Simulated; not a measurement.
# Mn2F4, a composed functional: a self-consistent calculation at fixed positions

Program: an electronic-structure code (development build), plane waves with its own PAW datasets. The cell is strained, with displaced atoms. It was generated, and needn't be a real material.

## Input

Lengths are in Å, energies in eV and positions fractional. Keys for the starting density, mixing and convergence are left out.

```yaml
crystal:
  lattice:
    - [4.684651, 0.038525, -0.003461]
    - [0.038525, 4.992276, -0.027736]
    - [-0.00235, -0.018838, 3.314076]
  atoms:
    - { symbol: Mn, position: [0.993152, 0.983692, 0.000291] }
    - { symbol: Mn, position: [0.510794, 0.498808, 0.507796] }
    - { symbol: F, position: [0.302752, 0.295852, 0.973659] }
    - { symbol: F, position: [0.178871, 0.801317, 0.512492] }
    - { symbol: F, position: [0.68213, 0.708297, 0.991296] }
    - { symbol: F, position: [0.803125, 0.204706, 0.508407] }
kpoints:
  mp_grid: { grid: [2, 2, 4], shift: [0, 0, 0] }
magnetization:
  spin_polarized: false
scf:
  occupations: { method: gaussian, width: 0.0398 }
hamiltonian:
  pseudopotentials: { kind: paw }
  xc:
    exchange: pbe
    correlation: pbe
    exx: [{ coeff: 0.233, omega: 0.983 }, { coeff: 0.092 }]
basis:
  ecutwfc: 420
```

## Result

The hybrid ran on the mesh above. Its free energy and density were then corrected to a 4×4×5 mesh, by adding the change that a PBE run showed between the two meshes.

- Free energy: -11025.0972 eV per cell, -1837.5162 eV per atom (its zero depends on the PAW datasets)
- Valence electrons: 58
- k-points at the start of the run: 12
- Spin: not polarised

Electrons near each atom are the smooth valence density's integral over a sphere (radii in Å: Mn 1.40, F 0.96). The spheres may overlap, only waves up to 11 Å⁻¹ are summed, and the values aren't ionic charges.

| Atom | Electrons |
|---|---|
| Mn 1 | 14.24 |
| Mn 2 | 14.20 |
| F 3 | 6.71 |
| F 4 | 6.72 |
| F 5 | 6.73 |
| F 6 | 6.73 |

Long-wave Fourier components of the smooth valence density, as its integral over the cell times exp(-iG·r), in electrons:

| h k l | d, Å | Re | Im |
|---|---|---|---|
| 0 1 0 | 4.992 | 0.28 | 1.15 |
| 1 0 0 | 4.684 | 0.15 | 1.41 |
| 1 1 0 | 3.443 | 24.3 | 1.08 |
| 1 -1 0 | 3.389 | 24.5 | -1.48 |
| 0 0 1 | 3.314 | -0.04 | 2.55 |
| 0 1 -1 | 2.775 | 13.2 | 1.87 |
| 0 1 1 | 2.747 | 14.0 | 0.63 |
| 1 0 -1 | 2.707 | 11.0 | 0.03 |
| 1 0 1 | 2.704 | 12.3 | -1.23 |
| 0 2 0 | 2.496 | 1.87 | 2.55 |
| 1 1 -1 | 2.398 | -16.5 | 1.01 |
| 1 1 1 | 2.377 | -17.0 | 1.40 |
| 1 -1 1 | 2.377 | 16.5 | 2.26 |
| 1 -1 -1 | 2.361 | 16.2 | 0.28 |

This state isn't known to be the ground state.
